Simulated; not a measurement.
# Si4Cr2Er, r2SCAN: a self-consistent calculation at fixed positions

Program: an electronic-structure code (development build), plane waves with its own PAW datasets. The cell is a known structure type with other elements put in, then strained and with its atoms displaced. It was generated, and needn't be a real material.

## Input

Lengths are in Å, energies in eV and positions fractional. Keys for the starting density, mixing and convergence are left out.

```yaml
crystal:
  lattice:
    - [0.040807, 0.008393, 5.359206]
    - [3.333303, -3.351032, 2.699472]
    - [3.311487, 3.370022, -2.649445]
  atoms:
    - { symbol: Si, position: [0.274341, 0.99923, 0.622257], spin: 0.0 }
    - { symbol: Si, position: [0.299057, 0.401624, 0.038916], spin: 0.0 }
    - { symbol: Si, position: [0.732594, 0.969273, 0.418747], spin: 0.0 }
    - { symbol: Si, position: [0.69741, 0.61468, 0.987735], spin: 0.0 }
    - { symbol: Cr, position: [0.750555, 0.528845, 0.514815], spin: 3.0 }
    - { symbol: Cr, position: [0.259048, 0.505563, 0.491501], spin: -3.0 }
    - { symbol: Er, position: [0.955119, 0.041241, 0.999623], spin: 3.0 }
kpoints:
  mp_grid: { grid: [4, 4, 4], shift: [0.0, 0.0, 0.0] }
magnetization:
  spin_polarized: true
scf:
  occupations: { method: fermi_dirac }
hamiltonian:
  pseudopotentials: { kind: paw }
  xc: r2scan
basis:
  ecutwfc: 500
```

## Result

- Free energy: -21421.8247 eV per cell, -3060.2607 eV per atom (its zero depends on the PAW datasets)
- Energy extrapolated to zero smearing: -21421.7602 eV per cell
- Valence electrons: 66
- k-points at the start of the run: 36
- Spin: collinear
- Total spin moment of the cell: about 2.9 μB

Electrons near each atom are the smooth valence density's integral over a sphere (radii in Å: Si 1.40, Cr 1.40, Er 1.40). The spheres may overlap, only waves up to 11 Å⁻¹ are summed, and the values aren't ionic charges. The spin moments are the program's own, from other spheres that don't overlap.

| Atom | Electrons | Spin moment, μB |
|---|---|---|
| Si 1 | 3.33 | -0.01 |
| Si 2 | 3.28 | 0.00 |
| Si 3 | 3.37 | -0.02 |
| Si 4 | 3.38 | -0.01 |
| Cr 5 | 13.26 | 3.04 |
| Cr 6 | 13.30 | -2.99 |
| Er 7 | 19.91 | 2.89 |

Long-wave Fourier components of the smooth valence density, as its integral over the cell times exp(-iG·r), in electrons:

| h k l | d, Å | Re | Im |
|---|---|---|---|
| 0 0 1 | 4.741 | -4.46 | 0.61 |
| 0 1 0 | 4.715 | -4.83 | -1.44 |
| 1 1 0 | 4.202 | 13.9 | 0.54 |
| 1 0 0 | 4.198 | 14.1 | 4.85 |
| 1 1 -1 | 4.186 | 12.9 | -0.02 |
| 1 0 -1 | 4.141 | 16.1 | 4.45 |
| 0 1 -1 | 3.365 | 30.7 | -6.48 |
| 0 1 1 | 3.322 | 29.9 | -6.05 |
| 2 1 -1 | 2.679 | -1.56 | 6.92 |
| 1 0 1 | 2.634 | 11.9 | 3.66 |
| 1 1 1 | 2.625 | 15.8 | -0.02 |
| 1 2 -1 | 2.619 | 12.6 | -3.01 |
| 1 1 -2 | 2.613 | 14.9 | 0.30 |
| 1 2 0 | 2.613 | 15.2 | -3.70 |

This state isn't known to be the ground state. An open f shell has many self-consistent states, and a run often ends in a higher one.
